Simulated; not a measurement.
# Hf2Si2Se2, PBEsol: a self-consistent calculation at fixed positions

Program: an electronic-structure code (development build), plane waves with its own PAW datasets. The cell is a slab in vacuum. It was generated, and needn't be a real material.

## Input

Lengths are in Å, energies in eV and positions fractional. Keys for the starting density, mixing and convergence are left out.

```yaml
crystal:
  lattice:
    - [3.590491, 0.0, 0.0]
    - [0.029834, -3.631608, 0.0]
    - [0.0, 0.0, 20.18158839]
  atoms:
    - { symbol: Hf, position: [0.502559, 0.021141, 0.34971886] }
    - { symbol: Hf, position: [0.051583, 0.496629, 0.53946461] }
    - { symbol: Si, position: [0.078691, 0.984809, 0.64817039] }
    - { symbol: Si, position: [0.566638, 0.496009, 0.65028114] }
    - { symbol: Se, position: [0.52981, 0.99944, 0.48595057] }
    - { symbol: Se, position: [0.00567, 0.50032, 0.39917734] }
kpoints:
  mp_grid: { grid: [5, 5, 1], shift: [0.0, 0.0, 0.0] }
magnetization:
  spin_polarized: false
scf:
  occupations: { method: fermi_dirac }
hamiltonian:
  pseudopotentials: { kind: paw }
  xc: pbesol
basis:
  ecutwfc: 420
efield:
  axis: 3
  dipole_correction: true
```

## Result

- Free energy: -43289.1054 eV per cell, -7214.8509 eV per atom (its zero depends on the PAW datasets)
- Energy extrapolated to zero smearing: -43288.9982 eV per cell
- Valence electrons: 92
- k-points at the start of the run: 13
- Spin: not polarised

Electrons near each atom are the smooth valence density's integral over a sphere (radii in Å: Hf 1.40, Si 1.40, Se 1.40). The spheres may overlap, only waves up to 11 Å⁻¹ are summed, and the values aren't ionic charges.

| Atom | Electrons |
|---|---|
| Hf 1 | 23.89 |
| Hf 2 | 24.00 |
| Si 3 | 3.30 |
| Si 4 | 3.29 |
| Se 5 | 15.26 |
| Se 6 | 15.26 |

Long-wave Fourier components of the smooth valence density, as the integral over the cell of the density times exp(-iG·r), in electrons:

| h k l | d, Å | Re | Im |
|---|---|---|---|
| 0 0 1 | 20.182 | -73.1 | -19.0 |
| 0 0 2 | 10.091 | 31.7 | 22.3 |
| 0 0 3 | 6.727 | 1.55 | -6.87 |
| 0 0 4 | 5.045 | -8.35 | -16.1 |
| 0 0 5 | 4.036 | -5.19 | 30.7 |
| 0 1 0 | 3.632 | -0.30 | -2.78 |
| 1 0 0 | 3.590 | -0.72 | -4.14 |
| 0 1 1 | 3.574 | 3.15 | -12.2 |
| 0 1 -1 | 3.574 | 7.21 | 15.7 |
| 1 0 1 | 3.535 | -2.52 | 17.6 |
| 1 0 -1 | 3.535 | -6.06 | -9.75 |
| 0 1 2 | 3.417 | -11.8 | 17.8 |
| 0 1 -2 | 3.417 | -16.4 | -17.0 |
| 1 0 2 | 3.383 | 10.3 | -20.3 |

This state isn't known to be the ground state.
